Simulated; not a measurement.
# AgInTe2, r2SCANh: a self-consistent calculation at fixed positions

Program: an electronic-structure code (development build), plane waves with its own PAW datasets. The cell is a known structure type with other elements put in, at an estimated volume. It was generated, and needn't be a real material.

## Input

Lengths are in Å, energies in eV and positions fractional. Keys for the starting density, mixing and convergence are left out.

```yaml
crystal:
  lattice:
    - [0.0, 3.889773, 0.0]
    - [3.889773, 0.0, 0.0]
    - [1.944887, 1.944887, -7.55132]
  atoms:
    - { symbol: Ag, position: [0.75, 0.25, 0.5] }
    - { symbol: In, position: [0.0, 0.0, 0.0] }
    - { symbol: Te, position: [0.369, 0.369, 0.262] }
    - { symbol: Te, position: [0.631, 0.631, 0.738] }
kpoints:
  mp_grid: { grid: [3, 3, 2], shift: [0, 0, 0] }
magnetization:
  spin_polarized: false
scf:
  occupations: { method: fermi_dirac }
hamiltonian:
  pseudopotentials: { kind: paw }
  xc: r2scanh
basis:
  ecutwfc: 500
```

## Result

The hybrid ran on the mesh above. Its free energy and density were then corrected to a 5×5×3 mesh, by adding the change that an r2SCAN run showed between the two meshes.

- Free energy: -27204.7317 eV per cell, -6801.1829 eV per atom (its zero depends on the PAW datasets)
- Valence electrons: 64
- k-points at the start of the run: 8
- Spin: not polarised

Electrons near each atom are the smooth valence density's integral over a sphere (radii in Å: Ag 1.40, In 1.40, Te 1.40). The spheres may overlap, only waves up to 11 Å⁻¹ are summed, and the values aren't ionic charges.

| Atom | Electrons |
|---|---|
| Ag 1 | 18.22 |
| In 2 | 11.24 |
| Te 3 | 14.10 |
| Te 4 | 14.10 |

Long-wave Fourier components of the smooth valence density, as the integral over the cell of the density times exp(-iG·r), in electrons:

| h k l | d, Å | Re | Im |
|---|---|---|---|
| 0 0 1 | 7.551 | -8.21 | 0.00 |
| 0 0 2 | 3.776 | 1.40 | 0.00 |
| 0 1 0 | 3.767 | -6.26 | -14.4 |
| 0 1 1 | 3.767 | -6.26 | 14.4 |
| 1 0 0 | 3.767 | -6.26 | 14.4 |
| 1 0 1 | 3.767 | -6.26 | -14.4 |
| 0 1 2 | 3.078 | 22.6 | -12.9 |
| 0 1 -1 | 3.078 | 22.6 | 12.9 |
| 1 0 2 | 3.078 | 22.6 | 12.9 |
| 1 0 -1 | 3.078 | 22.6 | -12.9 |
| 1 1 1 | 2.751 | 12.5 | 0.00 |
| 1 -1 0 | 2.751 | 12.5 | 0.00 |
| 1 1 0 | 2.584 | 16.5 | 0.00 |
| 1 1 2 | 2.584 | 16.5 | 0.00 |

This state isn't known to be the ground state.
